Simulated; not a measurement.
# SnSi3Al4Sr6, r2SCAN: a self-consistent calculation at fixed positions

Program: an electronic-structure code (development build), plane waves with its own PAW datasets. The cell is a crystal's, with a point defect. It was generated, and needn't be a real material.

## Input

Lengths are in Å, energies in eV and positions fractional. Keys for the starting density, mixing and convergence are left out.

```yaml
crystal:
  lattice:
    - [4.204151, 0.032971, 4.89114]
    - [4.12744, -0.039005, -4.826433]
    - [2.056681, 9.73156, -2.342393]
  atoms:
    - { symbol: Sn, position: [0.509705, 0.148873, 0.733034] }
    - { symbol: Si, position: [0.004293, 0.652167, 0.717444] }
    - { symbol: Si, position: [0.995083, 0.343704, 0.282095] }
    - { symbol: Si, position: [0.492327, 0.867234, 0.285733] }
    - { symbol: Al, position: [0.762533, 0.304017, 0.880732] }
    - { symbol: Al, position: [0.258177, 0.810549, 0.866715] }
    - { symbol: Al, position: [0.739702, 0.198743, 0.129296] }
    - { symbol: Al, position: [0.26986, 0.684231, 0.13068] }
    - { symbol: Sr, position: [0.25349, 0.233931, 0.995581] }
    - { symbol: Sr, position: [0.760296, 0.757331, 0.008898] }
    - { symbol: Sr, position: [0.485983, 0.315616, 0.364375] }
    - { symbol: Sr, position: [0.999223, 0.824935, 0.368657] }
    - { symbol: Sr, position: [0.002602, 0.172538, 0.62799] }
    - { symbol: Sr, position: [0.502172, 0.689436, 0.624297] }
kpoints:
  mp_grid: { grid: [3, 3, 2], shift: [0.0, 0.0, 0.5] }
magnetization:
  spin_polarized: false
scf:
  occupations: { method: fermi_dirac, width: 0.0698 }
  lower_state_search: "off"
hamiltonian:
  pseudopotentials: { kind: paw }
  xc: r2scan
basis:
  ecutwfc: 500
```

## Result

- Free energy: -31454.4852 eV per cell, -2246.7489 eV per atom (its zero depends on the PAW datasets)
- Energy extrapolated to zero smearing: -31454.4393 eV per cell
- Valence electrons: 98
- k-points at the start of the run: 9
- Spin: not polarised

Electrons near each atom are the smooth valence density's integral over a sphere (radii in Å: Sn 1.40, Si 1.40, Al 1.40, Sr 1.40). The spheres may overlap, only waves up to 11 Å⁻¹ are summed, and the values aren't ionic charges.

| Atom | Electrons |
|---|---|
| Sn 1 | 12.56 |
| Si 2 | 3.21 |
| Si 3 | 3.21 |
| Si 4 | 3.24 |
| Al 5 | 2.22 |
| Al 6 | 2.19 |
| Al 7 | 2.18 |
| Al 8 | 2.08 |
| Sr 9 | 8.04 |
| Sr 10 | 8.03 |
| Sr 11 | 8.04 |
| Sr 12 | 8.03 |
| Sr 13 | 8.04 |
| Sr 14 | 8.03 |

Long-wave Fourier components of the smooth valence density, as its integral over the cell times exp(-iG·r), in electrons:

| h k l | d, Å | Re | Im |
|---|---|---|---|
| 0 0 1 | 9.750 | -3.06 | 8.69 |
| 1 0 0 | 6.374 | -9.07 | -0.10 |
| 0 1 0 | 5.993 | 7.98 | -7.45 |
| 0 1 1 | 5.955 | 6.72 | 5.63 |
| 1 0 1 | 5.356 | 0.39 | -7.82 |
| 1 0 -1 | 5.315 | 1.18 | 8.74 |
| 0 0 2 | 4.875 | -6.22 | -1.72 |
| 1 -1 0 | 4.730 | 8.36 | -7.13 |
| 1 -1 -1 | 4.698 | 5.02 | 5.28 |
| 0 1 -1 | 4.539 | -6.91 | -5.20 |
| 0 1 2 | 4.491 | -3.90 | 6.62 |
| 1 1 0 | 4.075 | -6.96 | 7.03 |
| 1 1 1 | 4.072 | -10.1 | -4.34 |
| 1 -1 1 | 3.919 | 0.88 | -6.45 |

This state isn't known to be the ground state.
